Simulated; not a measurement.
# Nb2Te8, r2SCAN: a self-consistent calculation at fixed positions

Program: an electronic-structure code (development build), plane waves with its own PAW datasets. The cell matches entry 8104236 of the Crystallography Open Database, at 1.015 times its volume per atom.

## Input

Lengths are in Å, energies in eV and positions fractional. Keys for the starting density, mixing and convergence are left out.

```yaml
crystal:
  lattice:
    - [6.58360948, 0.0, 0.0]
    - [0.0, 6.58360948, 0.0]
    - [0.0, 0.0, 6.88108291]
  atoms:
    - { symbol: Nb, position: [0.0, 0.0, 0.235] }
    - { symbol: Nb, position: [0.0, 0.0, 0.735] }
    - { symbol: Te, position: [0.144, 0.3278, 0.0] }
    - { symbol: Te, position: [0.6722, 0.144, 0.0] }
    - { symbol: Te, position: [0.856, 0.6722, 0.0] }
    - { symbol: Te, position: [0.3278, 0.856, 0.0] }
    - { symbol: Te, position: [0.856, 0.3278, 0.5] }
    - { symbol: Te, position: [0.3278, 0.144, 0.5] }
    - { symbol: Te, position: [0.144, 0.6722, 0.5] }
    - { symbol: Te, position: [0.6722, 0.856, 0.5] }
kpoints:
  mp_grid: { grid: [3, 3, 3], shift: [0.5, 0.5, 0.5] }
magnetization:
  spin_polarized: false
scf:
  occupations: { method: methfessel_paxton, width: 0.2705 }
  lower_state_search: "off"
hamiltonian:
  pseudopotentials: { kind: paw }
  xc: r2scan
basis:
  ecutwfc: 500
```

## Result

- Free energy: -65089.3200 eV per cell, -6508.9320 eV per atom (its zero depends on the PAW datasets)
- Energy extrapolated to zero smearing: -65089.3275 eV per cell
- Valence electrons: 154
- k-points at the start of the run: 6
- Spin: not polarised

Electrons near each atom are the smooth valence density's integral over a sphere (radii in Å: Nb 1.40, Te 1.40). The spheres may overlap, only waves up to 11 Å⁻¹ are summed, and the values aren't ionic charges.

| Atom | Electrons |
|---|---|
| Nb 1 | 11.21 |
| Nb 2 | 11.21 |
| Te 3 | 14.08 |
| Te 4 | 14.08 |
| Te 5 | 14.08 |
| Te 6 | 14.08 |
| Te 7 | 14.08 |
| Te 8 | 14.08 |
| Te 9 | 14.08 |
| Te 10 | 14.08 |

Long-wave Fourier components of the smooth valence density, as its integral over the cell times exp(-iG·r), in electrons:

| h k l | d, Å | Re | Im |
|---|---|---|---|
| 0 1 0 | 6.584 | 30.5 | 0.00 |
| 1 0 0 | 6.584 | 30.5 | 0.00 |
| 1 1 0 | 4.655 | -9.58 | 0.00 |
| 1 -1 0 | 4.655 | -9.58 | 0.00 |
| 0 0 2 | 3.441 | 68.1 | -2.93 |
| 0 2 0 | 3.292 | -17.5 | 0.00 |
| 2 0 0 | 3.292 | -17.5 | 0.00 |
| 0 1 2 | 3.049 | -7.87 | -2.61 |
| 0 1 -2 | 3.049 | -7.87 | 2.61 |
| 1 0 2 | 3.049 | -7.87 | -2.61 |
| 1 0 -2 | 3.049 | -7.87 | 2.61 |
| 1 2 0 | 2.944 | 4.32 | 0.00 |
| 1 -2 0 | 2.944 | 4.32 | 0.00 |
| 2 1 0 | 2.944 | 4.32 | 0.00 |

This state isn't known to be the ground state.
